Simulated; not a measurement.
# Mn3O8Cd2, r2SCAN: a self-consistent calculation at fixed positions

Program: an electronic-structure code (development build), plane waves with its own PAW datasets. The cell matches entry 1528776 of the Crystallography Open Database, at 1.048 times its volume per atom.

## Input

Lengths are in Å, energies in eV and positions fractional. Keys for the starting density, mixing and convergence are left out.

```yaml
crystal:
  lattice:
    - [0.0, 5.8987, 0.0]
    - [5.487376, -2.94935, 0.0]
    - [1.672873, 0.0, -4.721418]
  atoms:
    - { symbol: Mn, position: [0.261, 0.0, 0.0] }
    - { symbol: Mn, position: [0.739, 0.0, 0.0] }
    - { symbol: O, position: [0.082, 0.164, 0.101] }
    - { symbol: O, position: [0.918, 0.836, 0.899] }
    - { symbol: Mn, position: [0.0, 0.0, 0.5] }
    - { symbol: O, position: [0.324, 0.182, 0.61] }
    - { symbol: O, position: [0.142, 0.818, 0.39] }
    - { symbol: O, position: [0.676, 0.818, 0.39] }
    - { symbol: O, position: [0.858, 0.182, 0.61] }
    - { symbol: Cd, position: [0.7202, 0.4404, 0.343] }
    - { symbol: Cd, position: [0.2798, 0.5596, 0.657] }
    - { symbol: O, position: [0.601, 0.202, 0.066] }
    - { symbol: O, position: [0.399, 0.798, 0.934] }
kpoints:
  mp_grid: { grid: [4, 4, 4], shift: [0.0, 0.0, 0.5] }
magnetization:
  spin_polarized: false
scf:
  occupations: { method: fermi_dirac, width: 0.0266 }
  lower_state_search: "off"
hamiltonian:
  pseudopotentials: { kind: paw }
  xc: r2scan
basis:
  ecutwfc: 500
```

## Result

- Free energy: -32792.8013 eV per cell, -2522.5232 eV per atom (its zero depends on the PAW datasets)
- Energy extrapolated to zero smearing: -32792.7773 eV per cell
- Valence electrons: 133
- k-points at the start of the run: 20
- Spin: not polarised

Electrons near each atom are the smooth valence density's integral over a sphere (radii in Å: Mn 1.40, O 0.95, Cd 1.40). The spheres may overlap, only waves up to 11 Å⁻¹ are summed, and the values aren't ionic charges.

| Atom | Electrons |
|---|---|
| Mn 1 | 15.92 |
| Mn 2 | 15.92 |
| O 3 | 5.74 |
| O 4 | 5.74 |
| Mn 5 | 16.02 |
| O 6 | 5.71 |
| O 7 | 5.71 |
| O 8 | 5.71 |
| O 9 | 5.71 |
| Cd 10 | 18.57 |
| Cd 11 | 18.57 |
| O 12 | 5.67 |
| O 13 | 5.67 |

Long-wave Fourier components of the smooth valence density, as its integral over the cell times exp(-iG·r), in electrons:

| h k l | d, Å | Re | Im |
|---|---|---|---|
| 0 1 0 | 5.172 | 24.8 | 0.00 |
| 1 0 0 | 5.124 | 7.32 | 0.00 |
| 1 -1 0 | 5.124 | 7.32 | 0.00 |
| 0 0 1 | 4.721 | -3.92 | 0.00 |
| 0 1 1 | 4.268 | 22.0 | 0.00 |
| 1 0 1 | 3.800 | 13.5 | 0.00 |
| 1 -1 -1 | 3.800 | 13.5 | 0.00 |
| 1 0 -1 | 3.217 | -34.0 | 0.00 |
| 1 -1 1 | 3.217 | -34.0 | 0.00 |
| 0 1 -1 | 3.021 | 30.3 | 0.00 |
| 1 1 0 | 2.977 | 25.8 | 0.00 |
| 1 -2 0 | 2.977 | 25.8 | 0.00 |
| 2 -1 0 | 2.949 | 17.1 | 0.00 |
| 1 1 1 | 2.928 | -35.5 | 0.00 |

This state isn't known to be the ground state.
